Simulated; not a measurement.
# Cu5Zr, PBE: a self-consistent calculation at fixed positions

Program: an electronic-structure code (development build), plane waves with its own PAW datasets. The cell is strained, with displaced atoms. It was generated, and needn't be a real material.

## Input

Lengths are in Å, energies in eV and positions fractional. Keys for the starting density, mixing and convergence are left out.

```yaml
crystal:
  lattice:
    - [-0.036514, 3.400755, 3.349949]
    - [3.374309, -0.003423, 3.316859]
    - [3.368827, 3.362182, 0.002059]
  atoms:
    - { symbol: Cu, position: [0.247752, 0.263996, 0.247314] }
    - { symbol: Cu, position: [0.632579, 0.616261, 0.618946] }
    - { symbol: Cu, position: [0.119764, 0.628214, 0.622949] }
    - { symbol: Cu, position: [0.613263, 0.638355, 0.116835] }
    - { symbol: Cu, position: [0.614557, 0.121716, 0.631292] }
    - { symbol: Zr, position: [0.994715, 0.998927, 0.999472] }
kpoints:
  mp_grid: { grid: [5, 5, 5], shift: [0.5, 0.0, 0.5] }
magnetization:
  spin_polarized: false
scf:
  occupations: { method: fermi_dirac }
  lower_state_search: "off"
hamiltonian:
  pseudopotentials: { kind: paw }
  xc: pbe
basis:
  ecutwfc: 420
```

## Result

- Free energy: -37310.2908 eV per cell, -6218.3818 eV per atom (its zero depends on the PAW datasets)
- Energy extrapolated to zero smearing: -37310.2391 eV per cell
- Valence electrons: 107
- k-points at the start of the run: 63
- Spin: not polarised

Electrons near each atom are the smooth valence density's integral over a sphere (radii in Å: Cu 1.40, Zr 1.40). The spheres may overlap, only waves up to 11 Å⁻¹ are summed, and the values aren't ionic charges.

| Atom | Electrons |
|---|---|
| Cu 1 | 18.57 |
| Cu 2 | 18.99 |
| Cu 3 | 19.00 |
| Cu 4 | 19.01 |
| Cu 5 | 18.99 |
| Zr 6 | 10.07 |

Long-wave Fourier components of the smooth valence density, as its integral over the cell times exp(-iG·r), in electrons:

| h k l | d, Å | Re | Im |
|---|---|---|---|
| 1 0 0 | 3.931 | -15.5 | 6.21 |
| 0 1 0 | 3.879 | -15.7 | 7.51 |
| 1 1 1 | 3.875 | -13.4 | -7.11 |
| 0 0 1 | 3.872 | -14.4 | 7.13 |
| 0 1 1 | 3.389 | -6.48 | 1.22 |
| 1 0 1 | 3.383 | -11.0 | -0.36 |
| 1 1 0 | 3.332 | -10.2 | 1.34 |
| 1 -1 0 | 2.409 | 17.0 | 0.87 |
| 1 0 -1 | 2.387 | 17.0 | -0.20 |
| 2 1 1 | 2.386 | 17.0 | 1.97 |
| 1 1 2 | 2.380 | 17.2 | -1.99 |
| 1 2 1 | 2.365 | 17.0 | -4.25 |
| 0 1 -1 | 2.362 | 17.1 | -0.58 |
| 1 -1 -1 | 2.054 | 15.6 | 31.0 |

This state isn't known to be the ground state.
